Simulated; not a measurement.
# Rb2MnTbO6, r2SCAN +U: a self-consistent calculation at fixed positions

Program: an electronic-structure code (development build), plane waves with its own PAW datasets. The cell is a known structure type with other elements put in, at an estimated volume. It was generated, and needn't be a real material.

## Input

Lengths are in Å, energies in eV and positions fractional. Keys for the starting density, mixing and convergence are left out.

```yaml
crystal:
  lattice:
    - [0.0, 4.358965, 4.358965]
    - [4.358965, 0.0, 4.358965]
    - [4.358965, 4.358965, 0.0]
  atoms:
    - { symbol: Rb, position: [0.25, 0.25, 0.25] }
    - { symbol: Rb, position: [0.75, 0.75, 0.75] }
    - { symbol: Mn, position: [0.5, 0.5, 0.5], spin: 3.15 }
    - { symbol: Tb, position: [0.0, 0.0, 0.0], spin: -4.2 }
    - { symbol: O, position: [0.75, 0.25, 0.25] }
    - { symbol: O, position: [0.25, 0.75, 0.25] }
    - { symbol: O, position: [0.25, 0.75, 0.75] }
    - { symbol: O, position: [0.75, 0.25, 0.75] }
    - { symbol: O, position: [0.25, 0.25, 0.75] }
    - { symbol: O, position: [0.75, 0.75, 0.25] }
  symmetry: { detect: false, time_reversal: true }
kpoints:
  mp_grid: { grid: [4, 4, 4], shift: [0.0, 0.0, 0.0] }
magnetization:
  spin_polarized: true
scf:
  occupations: { method: fermi_dirac }
hamiltonian:
  pseudopotentials: { kind: paw }
  xc: r2scan
  hubbard:
    projectors: all-electron-ortho-atomic
    sites:
      - { species: Mn, l: d, u_eff: 6.55 }
      - { species: Tb, l: f, u_eff: 2.03 }
    double_counting: amf
basis:
  ecutwfc: 500
```

## Result

- Free energy: -23833.1236 eV per cell, -2383.3124 eV per atom (its zero depends on the PAW datasets)
- Energy extrapolated to zero smearing: -23833.0529 eV per cell
- Valence electrons: 88
- k-points at the start of the run: 36
- Spin: collinear
- Total spin moment of the cell: about -10.0 μB

Electrons near each atom are the smooth valence density's integral over a sphere (radii in Å: Rb 1.40, Mn 1.40, Tb 1.40, O 0.95). The spheres may overlap, only waves up to 11 Å⁻¹ are summed, and the values aren't ionic charges. The spin moments are the program's own, from other spheres that don't overlap.

| Atom | Electrons | Spin moment, μB |
|---|---|---|
| Rb 1 | 7.49 | 0.00 |
| Rb 2 | 7.49 | 0.00 |
| Mn 3 | 13.89 | 0.23 |
| Tb 4 | 16.95 | -6.33 |
| O 5 | 5.52 | -0.59 |
| O 6 | 5.52 | -0.59 |
| O 7 | 5.52 | -0.59 |
| O 8 | 5.52 | -0.59 |
| O 9 | 5.51 | -0.67 |
| O 10 | 5.51 | -0.67 |

Long-wave Fourier components of the smooth valence density, as its integral over the cell times exp(-iG·r), in electrons:

| h k l | d, Å | Re | Im |
|---|---|---|---|
| 0 0 1 | 5.033 | 2.60 | 0.00 |
| 0 1 0 | 5.033 | 2.59 | 0.00 |
| 1 0 0 | 5.033 | 2.59 | 0.00 |
| 1 1 1 | 5.033 | 2.60 | 0.00 |
| 0 1 1 | 4.359 | 24.9 | 0.00 |
| 1 0 1 | 4.359 | 24.9 | 0.00 |
| 1 1 0 | 4.359 | 25.0 | 0.00 |
| 0 1 -1 | 3.082 | 21.4 | -0.01 |
| 1 0 -1 | 3.082 | 21.4 | 0.01 |
| 1 1 2 | 3.082 | 21.3 | 0.00 |
| 1 2 1 | 3.082 | 21.4 | 0.01 |
| 1 -1 0 | 3.082 | 21.4 | 0.00 |
| 2 1 1 | 3.082 | 21.4 | -0.01 |
| 0 1 2 | 2.629 | 0.85 | 0.12 |

This state isn't known to be the ground state. An open f shell has many self-consistent states, and a run often ends in a higher one.
